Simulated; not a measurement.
# Fe4Yb2, BLYP: a self-consistent calculation at fixed positions

Program: an electronic-structure code (development build), plane waves with its own PAW datasets. The cell matches entry 1523366 of the Crystallography Open Database, at 0.977 times its volume per atom.

## Input

Lengths are in Å, energies in eV and positions fractional. Keys for the starting density, mixing and convergence are left out.

```yaml
crystal:
  lattice:
    - [0.0, 3.591809, 3.591809]
    - [3.591809, 0.0, 3.591809]
    - [3.591809, 3.591809, 0.0]
  atoms:
    - { symbol: Fe, position: [0.625, 0.625, 0.625] }
    - { symbol: Fe, position: [0.125, 0.625, 0.625] }
    - { symbol: Fe, position: [0.625, 0.625, 0.125] }
    - { symbol: Fe, position: [0.625, 0.125, 0.625] }
    - { symbol: Yb, position: [0.0, 0.0, 0.0] }
    - { symbol: Yb, position: [0.25, 0.25, 0.25] }
kpoints:
  mp_grid: { grid: [4, 4, 4], shift: [0.0, 0.0, 0.0] }
magnetization:
  spin_polarized: false
scf:
  occupations: { method: fermi_dirac }
  lower_state_search: "off"
hamiltonian:
  pseudopotentials: { kind: paw }
  xc: blyp
basis:
  ecutwfc: 420
```

## Result

- Free energy: -45588.3438 eV per cell, -7598.0573 eV per atom (its zero depends on the PAW datasets)
- Energy extrapolated to zero smearing: -45588.0405 eV per cell
- Valence electrons: 112
- k-points at the start of the run: 8
- Spin: not polarised

Electrons near each atom are the smooth valence density's integral over a sphere (radii in Å: Fe 1.40, Yb 1.40). The spheres may overlap, only waves up to 11 Å⁻¹ are summed, and the values aren't ionic charges.

| Atom | Electrons |
|---|---|
| Fe 1 | 15.84 |
| Fe 2 | 15.84 |
| Fe 3 | 15.84 |
| Fe 4 | 15.84 |
| Yb 5 | 22.27 |
| Yb 6 | 22.27 |

Long-wave Fourier components of the smooth valence density, as its integral over the cell times exp(-iG·r), in electrons:

| h k l | d, Å | Re | Im |
|---|---|---|---|
| 0 0 1 | 4.147 | 0.42 | -0.42 |
| 0 1 0 | 4.147 | 0.42 | -0.42 |
| 1 0 0 | 4.147 | 0.42 | -0.42 |
| 1 1 1 | 4.147 | 0.42 | 0.42 |
| 0 1 -1 | 2.540 | 29.3 | 0.00 |
| 1 0 -1 | 2.540 | 29.3 | 0.00 |
| 1 -1 0 | 2.540 | 29.3 | 0.00 |
| 1 1 2 | 2.540 | 29.3 | 0.00 |
| 1 2 1 | 2.540 | 29.3 | 0.00 |
| 2 1 1 | 2.540 | 29.3 | 0.00 |
| 1 -1 1 | 2.166 | 25.6 | -25.6 |
| 1 -1 -1 | 2.166 | 25.6 | 25.6 |
| 0 2 1 | 2.166 | 25.6 | 25.6 |
| 1 1 -1 | 2.166 | 25.6 | -25.6 |

This state isn't known to be the ground state.
